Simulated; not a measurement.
# Li2Br4Rb2, PBE: a self-consistent calculation at fixed positions

Program: an electronic-structure code (development build), plane waves with its own PAW datasets. The cell is a known structure type with other elements put in, then strained and with its atoms displaced. It was generated, and needn't be a real material.

## Input

Lengths are in Å, energies in eV and positions fractional. Keys for the starting density, mixing and convergence are left out.

```yaml
crystal:
  lattice:
    - [-0.02626, 4.439977, -0.001234]
    - [7.758033, -2.26548, 0.072321]
    - [-0.072595, 0.002164, -7.653254]
  atoms:
    - { symbol: Li, position: [0.111558, 0.208719, 0.262868] }
    - { symbol: Li, position: [0.898942, 0.803934, 0.757239] }
    - { symbol: Br, position: [0.992008, 0.014234, 0.979177] }
    - { symbol: Br, position: [0.00491, 0.986868, 0.502264] }
    - { symbol: Br, position: [0.311168, 0.611772, 0.739971] }
    - { symbol: Br, position: [0.707757, 0.387734, 0.246509] }
    - { symbol: Rb, position: [0.603265, 0.257472, 0.733063] }
    - { symbol: Rb, position: [0.374512, 0.74379, 0.253754] }
kpoints:
  mp_grid: { grid: [4, 3, 3], shift: [0.0, 0.5, 0.5] }
magnetization:
  spin_polarized: false
scf:
  occupations: { method: fermi_dirac }
  lower_state_search: "off"
hamiltonian:
  pseudopotentials: { kind: paw }
  xc: pbe
basis:
  ecutwfc: 420
```

## Result

- Free energy: -18090.0011 eV per cell, -2261.2501 eV per atom (its zero depends on the PAW datasets)
- Energy extrapolated to zero smearing: -18090.0011 eV per cell
- Valence electrons: 52
- k-points at the start of the run: 19
- Spin: not polarised

Electrons near each atom are the smooth valence density's integral over a sphere (radii in Å: Li 1.40, Br 1.40, Rb 1.40). The spheres may overlap, only waves up to 11 Å⁻¹ are summed, and the values aren't ionic charges.

| Atom | Electrons |
|---|---|
| Li 1 | 2.61 |
| Li 2 | 2.81 |
| Br 3 | 6.14 |
| Br 4 | 6.14 |
| Br 5 | 6.09 |
| Br 6 | 6.10 |
| Rb 7 | 7.45 |
| Rb 8 | 7.44 |

Long-wave Fourier components of the smooth valence density, as its integral over the cell times exp(-iG·r), in electrons:

| h k l | d, Å | Re | Im |
|---|---|---|---|
| 0 1 0 | 7.744 | 3.81 | -0.11 |
| 0 0 1 | 7.652 | -1.38 | 0.90 |
| 0 1 -1 | 5.495 | -1.72 | -1.34 |
| 0 1 1 | 5.393 | 2.04 | 0.49 |
| 1 -1 0 | 4.281 | 1.97 | -0.19 |
| 1 0 0 | 4.255 | 0.84 | -0.45 |
| 0 2 0 | 3.872 | -4.44 | 0.32 |
| 0 0 2 | 3.826 | -14.7 | -0.09 |
| 1 -1 1 | 3.745 | 3.21 | 2.64 |
| 1 -1 -1 | 3.727 | -2.53 | -0.76 |
| 1 0 -1 | 3.726 | 2.27 | 0.79 |
| 1 0 1 | 3.711 | -1.24 | 0.29 |
| 0 2 -1 | 3.481 | -3.68 | -1.59 |
| 0 1 -2 | 3.456 | 12.8 | -1.56 |

This state isn't known to be the ground state.
